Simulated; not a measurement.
# P4K4Pd2, PBE: a self-consistent calculation at fixed positions

Program: an electronic-structure code (development build), plane waves with its own PAW datasets. The cell is strained, with displaced atoms. It was generated, and needn't be a real material.

## Input

Lengths are in Å, energies in eV and positions fractional. Keys for the starting density, mixing and convergence are left out.

```yaml
crystal:
  lattice:
    - [6.208738, 0.025348, 0.071698]
    - [3.076651, -6.793551, -0.086982]
    - [-0.066565, -0.104289, -5.870748]
  atoms:
    - { symbol: P, position: [0.282007, 0.773258, 0.747993] }
    - { symbol: P, position: [0.724639, 0.220744, 0.250356] }
    - { symbol: P, position: [0.06861, 0.219458, 0.252744] }
    - { symbol: P, position: [0.937395, 0.767707, 0.751641] }
    - { symbol: K, position: [0.424294, 0.161201, 0.749008] }
    - { symbol: K, position: [0.576989, 0.836707, 0.244751] }
    - { symbol: Pd, position: [0.000297, 0.001792, 0.002618] }
    - { symbol: Pd, position: [0.000741, 0.995654, 0.496807] }
    - { symbol: K, position: [0.712078, 0.580891, 0.755749] }
    - { symbol: K, position: [0.282629, 0.425146, 0.246811] }
kpoints:
  mp_grid: { grid: [3, 3, 3], shift: [0.0, 0.5, 0.0] }
magnetization:
  spin_polarized: false
scf:
  occupations: { method: fermi_dirac, width: 0.0159 }
  lower_state_search: "off"
hamiltonian:
  pseudopotentials: { kind: paw }
  xc: pbe
basis:
  ecutwfc: 420
```

## Result

- Free energy: -23120.0044 eV per cell, -2312.0004 eV per atom (its zero depends on the PAW datasets)
- Energy extrapolated to zero smearing: -23120.0044 eV per cell
- Valence electrons: 92
- k-points at the start of the run: 14
- Spin: not polarised

Electrons near each atom are the smooth valence density's integral over a sphere (radii in Å: P 1.39, K 1.40, Pd 1.40). The spheres may overlap, only waves up to 11 Å⁻¹ are summed, and the values aren't ionic charges.

| Atom | Electrons |
|---|---|
| P 1 | 4.88 |
| P 2 | 4.94 |
| P 3 | 4.96 |
| P 4 | 4.88 |
| K 5 | 7.84 |
| K 6 | 7.85 |
| Pd 7 | 17.50 |
| Pd 8 | 17.66 |
| K 9 | 8.18 |
| K 10 | 8.12 |

Long-wave Fourier components of the smooth valence density, as its integral over the cell times exp(-iG·r), in electrons:

| h k l | d, Å | Re | Im |
|---|---|---|---|
| 0 1 0 | 6.803 | 30.0 | 0.67 |
| 0 0 1 | 5.867 | 0.56 | -0.56 |
| 1 0 0 | 5.664 | 21.2 | -0.21 |
| 1 1 0 | 5.631 | 20.5 | 0.08 |
| 0 1 1 | 4.523 | -8.15 | -0.96 |
| 0 1 -1 | 4.367 | 7.31 | 0.48 |
| 1 0 -1 | 4.149 | 2.94 | 1.15 |
| 1 1 -1 | 4.074 | -2.38 | 0.05 |
| 1 1 1 | 4.051 | 1.89 | -1.33 |
| 1 0 1 | 4.004 | -3.43 | -0.51 |
| 1 -1 0 | 3.675 | 31.0 | 0.04 |
| 1 2 0 | 3.649 | 31.8 | -0.13 |
| 0 2 0 | 3.401 | 18.0 | -0.42 |
| 1 -1 -1 | 3.176 | -21.5 | 1.08 |

This state isn't known to be the ground state.
